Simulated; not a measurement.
# Si2NdPdRu, PBE: a self-consistent calculation at fixed positions

Program: an electronic-structure code (development build), plane waves with its own PAW datasets. The cell is a crystal's, with a point defect. It was generated, and needn't be a real material.

## Input

Lengths are in Å, energies in eV and positions fractional. Keys for the starting density, mixing and convergence are left out.

```yaml
crystal:
  lattice:
    - [-0.110742, 4.161011, 0.006674]
    - [4.123519, -0.110742, 0.135428]
    - [1.848718, 2.017364, -4.770584]
  atoms:
    - { symbol: Si, position: [0.376333, 0.353509, 0.255788] }
    - { symbol: Si, position: [0.634891, 0.625872, 0.724778] }
    - { symbol: Nd, position: [0.004367, 0.99519, 0.007723] }
    - { symbol: Pd, position: [0.752794, 0.254561, 0.505548] }
    - { symbol: Ru, position: [0.229194, 0.765557, 0.505805] }
kpoints:
  mp_grid: { grid: [5, 5, 4], shift: [0.5, 0.5, 0.5] }
magnetization:
  spin_polarized: false
scf:
  occupations: { method: fermi_dirac }
  lower_state_search: "off"
hamiltonian:
  pseudopotentials: { kind: paw }
  xc: pbe
basis:
  ecutwfc: 420
```

## Result

- Free energy: -21456.2662 eV per cell, -4291.2532 eV per atom (its zero depends on the PAW datasets)
- Energy extrapolated to zero smearing: -21455.9651 eV per cell
- Valence electrons: 56
- k-points at the start of the run: 50
- Spin: not polarised

Electrons near each atom are the smooth valence density's integral over a sphere (radii in Å: Si 1.40, Nd 1.40, Pd 1.40, Ru 1.40). The spheres may overlap, only waves up to 11 Å⁻¹ are summed, and the values aren't ionic charges.

| Atom | Electrons |
|---|---|
| Si 1 | 3.86 |
| Si 2 | 4.11 |
| Nd 3 | 11.58 |
| Pd 4 | 17.79 |
| Ru 5 | 15.54 |

Long-wave Fourier components of the smooth valence density, as its integral over the cell times exp(-iG·r), in electrons:

| h k l | d, Å | Re | Im |
|---|---|---|---|
| 0 0 1 | 4.834 | -18.5 | 0.49 |
| 0 1 0 | 3.877 | 6.87 | -1.92 |
| 1 0 0 | 3.827 | 7.72 | 1.90 |
| 1 0 1 | 3.811 | 4.20 | -2.70 |
| 0 1 1 | 3.698 | 5.16 | 1.55 |
| 1 -1 0 | 3.005 | -12.4 | -2.99 |
| 1 1 1 | 2.848 | -12.5 | 0.85 |
| 0 1 -1 | 2.621 | 5.93 | 2.37 |
| 1 -1 1 | 2.603 | 23.5 | 0.84 |
| 1 0 -1 | 2.554 | 4.95 | -2.01 |
| 1 0 2 | 2.540 | 7.39 | 1.31 |
| 1 1 0 | 2.509 | 22.7 | -0.20 |
| 1 -1 -1 | 2.504 | 22.4 | 2.55 |
| 0 1 2 | 2.459 | 5.96 | -2.10 |

This state isn't known to be the ground state.
